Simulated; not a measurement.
# Si2Re, PBE +U with spin-orbit coupling: a self-consistent calculation at fixed positions

Program: an electronic-structure code (development build), plane waves with its own PAW datasets. The cell matches entry 1534882 of the Crystallography Open Database, at 0.982 times its volume per atom.

## Input

Lengths are in Å, energies in eV and positions fractional. Keys for the starting density, mixing and convergence are left out.

```yaml
crystal:
  lattice:
    - [0.0, 3.124758, 0.0]
    - [3.108856, 0.0, 0.0]
    - [1.554428, 1.562379, -3.815008]
  atoms:
    - { symbol: Si, position: [0.339, 0.339, 0.322] }
    - { symbol: Si, position: [0.661, 0.661, 0.678] }
    - { symbol: Re, position: [0.0, 0.0, 0.0] }
kpoints:
  mp_grid: { grid: [6, 6, 5], shift: [0.5, 0.5, 0.5] }
magnetization:
  noncollinear: true
  spin_orbit: true
scf:
  occupations: { method: fermi_dirac, width: 0.0301 }
hamiltonian:
  pseudopotentials: { kind: paw_fr }
  xc: pbe
  hubbard:
    projectors: all-electron-ortho-atomic
    sites: [{ species: Re, l: d, u_eff: 5.42 }]
basis:
  ecutwfc: 420
```

## Result

- Free energy: -12160.6971 eV per cell, -4053.5657 eV per atom (its zero depends on the PAW datasets)
- Energy extrapolated to zero smearing: -12160.6951 eV per cell
- Valence electrons: 23
- k-points at the start of the run: 90
- Spin: spinor wavefunctions, with every site's spin moment under 0.01 μB

Electrons near each atom are the smooth valence density's integral over a sphere (radii in Å: Si 1.40, Re 1.40). The spheres may overlap, only waves up to 11 Å⁻¹ are summed, and the values aren't ionic charges.

| Atom | Electrons |
|---|---|
| Si 1 | 4.11 |
| Si 2 | 4.11 |
| Re 3 | 14.29 |

Eigenvalues of the Hubbard occupation matrices (spin and orbital together):

- Re 3 5d: 0.57 0.57 0.60 0.60 0.67 0.67 0.71 0.71 0.73 0.73

Long-wave Fourier components of the smooth valence density, as its integral over the cell times exp(-iG·r), in electrons:

| h k l | d, Å | Re | Im |
|---|---|---|---|
| 0 0 1 | 3.815 | 8.67 | 0.00 |
| 1 0 0 | 2.892 | 6.98 | 0.00 |
| 1 0 1 | 2.892 | 6.98 | 0.00 |
| 0 1 0 | 2.879 | 6.97 | 0.00 |
| 0 1 1 | 2.879 | 6.97 | 0.00 |
| 1 1 1 | 2.204 | 5.87 | 0.00 |
| 1 -1 0 | 2.204 | 5.90 | 0.00 |
| 1 0 2 | 1.972 | 4.36 | 0.00 |
| 1 0 -1 | 1.972 | 4.35 | 0.00 |
| 0 1 2 | 1.968 | 4.35 | 0.00 |
| 0 1 -1 | 1.968 | 4.34 | 0.00 |
| 1 1 0 | 1.908 | 4.14 | 0.00 |
| 1 1 2 | 1.908 | 4.14 | 0.00 |
| 1 -1 1 | 1.908 | 4.13 | 0.00 |

A later search on this cell and these settings reached a lower state, so the state above isn't the ground state.
